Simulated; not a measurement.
# K2PtS2, r2SCAN: a self-consistent calculation at fixed positions

Program: an electronic-structure code (development build), plane waves with its own PAW datasets. The cell matches entry 1534323 of the Crystallography Open Database, at 1.016 times its volume per atom.

## Input

Lengths are in Å, energies in eV and positions fractional. Keys for the starting density, mixing and convergence are left out.

```yaml
crystal:
  lattice:
    - [0.0, 0.0, 3.609304]
    - [4.710192, -3.559035, 1.804652]
    - [4.710192, 3.559035, -1.804652]
  atoms:
    - { symbol: K, position: [0.5, 0.692, 0.692] }
    - { symbol: K, position: [0.5, 0.308, 0.308] }
    - { symbol: Pt, position: [0.0, 0.0, 0.0] }
    - { symbol: S, position: [0.716, 0.784, 0.216] }
    - { symbol: S, position: [0.284, 0.216, 0.784] }
kpoints:
  mp_grid: { grid: [6, 3, 3], shift: [0.0, 0.0, 0.0] }
magnetization:
  spin_polarized: false
scf:
  occupations: { method: fermi_dirac }
  lower_state_search: "off"
hamiltonian:
  pseudopotentials: { kind: paw }
  xc: r2scan
basis:
  ecutwfc: 500
```

## Result

- Free energy: -17438.9872 eV per cell, -3487.7974 eV per atom (its zero depends on the PAW datasets)
- Energy extrapolated to zero smearing: -17438.9871 eV per cell
- Valence electrons: 48
- k-points at the start of the run: 20
- Spin: not polarised

Electrons near each atom are the smooth valence density's integral over a sphere (radii in Å: K 1.40, Pt 1.40, S 1.32). The spheres may overlap, only waves up to 11 Å⁻¹ are summed, and the values aren't ionic charges.

| Atom | Electrons |
|---|---|
| K 1 | 7.85 |
| K 2 | 7.85 |
| Pt 3 | 17.18 |
| S 4 | 5.46 |
| S 5 | 5.46 |

Long-wave Fourier components of the smooth valence density, as its integral over the cell times exp(-iG·r), in electrons:

| h k l | d, Å | Re | Im |
|---|---|---|---|
| 0 0 1 | 5.679 | 12.3 | 0.00 |
| 0 1 0 | 5.679 | 12.3 | 0.00 |
| 0 1 1 | 4.710 | 13.1 | 0.00 |
| 0 1 -1 | 3.559 | 17.7 | 0.00 |
| 1 0 -1 | 3.370 | 9.52 | 0.00 |
| 1 1 0 | 3.370 | 9.52 | 0.00 |
| 1 0 0 | 3.219 | -0.27 | 0.00 |
| 1 1 -1 | 3.219 | -0.27 | 0.00 |
| 0 1 2 | 2.873 | 19.8 | 0.00 |
| 0 2 1 | 2.873 | 19.8 | 0.00 |
| 0 0 2 | 2.840 | -1.17 | 0.00 |
| 0 2 0 | 2.840 | -1.17 | 0.00 |
| 1 0 -2 | 2.658 | 15.5 | 0.00 |
| 1 1 1 | 2.658 | 15.5 | 0.00 |

This state isn't known to be the ground state.
